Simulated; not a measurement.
# Li4Fe2Si2O8, r2SCAN: a self-consistent calculation at fixed positions

Program: an electronic-structure code (development build), plane waves with its own PAW datasets. The cell is strained, with displaced atoms. It was generated, and needn't be a real material.

## Input

Lengths are in Å, energies in eV and positions fractional. Keys for the starting density, mixing and convergence are left out.

```yaml
crystal:
  lattice:
    - [6.457793, 0.007437, 0.075833]
    - [0.00634, 5.270465, 0.068683]
    - [0.060063, 0.063815, 4.938031]
  atoms:
    - { symbol: Li, position: [0.246693, 0.327658, 0.026701] }
    - { symbol: Li, position: [0.262333, 0.638142, 0.466233] }
    - { symbol: Li, position: [0.769618, 0.313124, 0.030316] }
    - { symbol: Li, position: [0.748208, 0.723031, 0.497506] }
    - { symbol: Fe, position: [0.518049, 0.805031, 0.006317] }
    - { symbol: Fe, position: [0.985713, 0.164941, 0.490248] }
    - { symbol: Si, position: [0.024384, 0.766234, 0.038475] }
    - { symbol: Si, position: [0.483042, 0.189131, 0.483725] }
    - { symbol: O, position: [0.239969, 0.691145, 0.910557] }
    - { symbol: O, position: [0.290027, 0.293465, 0.41274] }
    - { symbol: O, position: [0.775571, 0.675744, 0.901264] }
    - { symbol: O, position: [0.708539, 0.27022, 0.39045] }
    - { symbol: O, position: [0.970987, 0.142524, 0.978496] }
    - { symbol: O, position: [0.502618, 0.864943, 0.43898] }
    - { symbol: O, position: [0.492374, 0.166946, 0.828551] }
    - { symbol: O, position: [0.992005, 0.814127, 0.312779] }
kpoints:
  mp_grid: { grid: [3, 4, 4], shift: [0.0, 0.0, 0.0] }
magnetization:
  spin_polarized: false
scf:
  occupations: { method: fermi_dirac, width: 0.0196 }
  lower_state_search: "off"
hamiltonian:
  pseudopotentials: { kind: paw }
  xc: r2scan
basis:
  ecutwfc: 500
```

## Result

- Free energy: -15623.6984 eV per cell, -976.4811 eV per atom (its zero depends on the PAW datasets)
- Energy extrapolated to zero smearing: -15623.6947 eV per cell
- Valence electrons: 100
- k-points at the start of the run: 26
- Spin: not polarised

Electrons near each atom are the smooth valence density's integral over a sphere (radii in Å: Li 1.40, Fe 1.40, Si 1.40, O 0.95). The spheres may overlap, only waves up to 11 Å⁻¹ are summed, and the values aren't ionic charges.

| Atom | Electrons |
|---|---|
| Li 1 | 3.54 |
| Li 2 | 3.52 |
| Li 3 | 4.84 |
| Li 4 | 3.90 |
| Fe 5 | 15.73 |
| Fe 6 | 15.37 |
| Si 7 | 7.20 |
| Si 8 | 8.05 |
| O 9 | 5.90 |
| O 10 | 6.07 |
| O 11 | 5.77 |
| O 12 | 5.92 |
| O 13 | 5.67 |
| O 14 | 5.80 |
| O 15 | 5.78 |
| O 16 | 6.07 |

Long-wave Fourier components of the smooth valence density, as its integral over the cell times exp(-iG·r), in electrons:

| h k l | d, Å | Re | Im |
|---|---|---|---|
| 1 0 0 | 6.456 | -1.63 | 3.38 |
| 0 1 0 | 5.269 | 14.6 | 0.38 |
| 0 0 1 | 4.936 | 1.07 | -5.27 |
| 1 1 0 | 4.086 | 0.88 | -12.1 |
| 1 -1 0 | 4.079 | 1.02 | 18.4 |
| 1 0 1 | 3.967 | -12.8 | -4.08 |
| 1 0 -1 | 3.877 | -13.6 | 6.06 |
| 0 1 1 | 3.650 | -4.73 | 20.4 |
| 0 1 -1 | 3.557 | -2.93 | 23.4 |
| 2 0 0 | 3.228 | 18.4 | 3.35 |
| 1 1 1 | 3.203 | -5.79 | -7.24 |
| 1 -1 -1 | 3.152 | -7.84 | 2.94 |
| 1 -1 1 | 3.136 | -4.95 | -1.08 |
| 1 1 -1 | 3.094 | -7.00 | 0.32 |

This state isn't known to be the ground state.
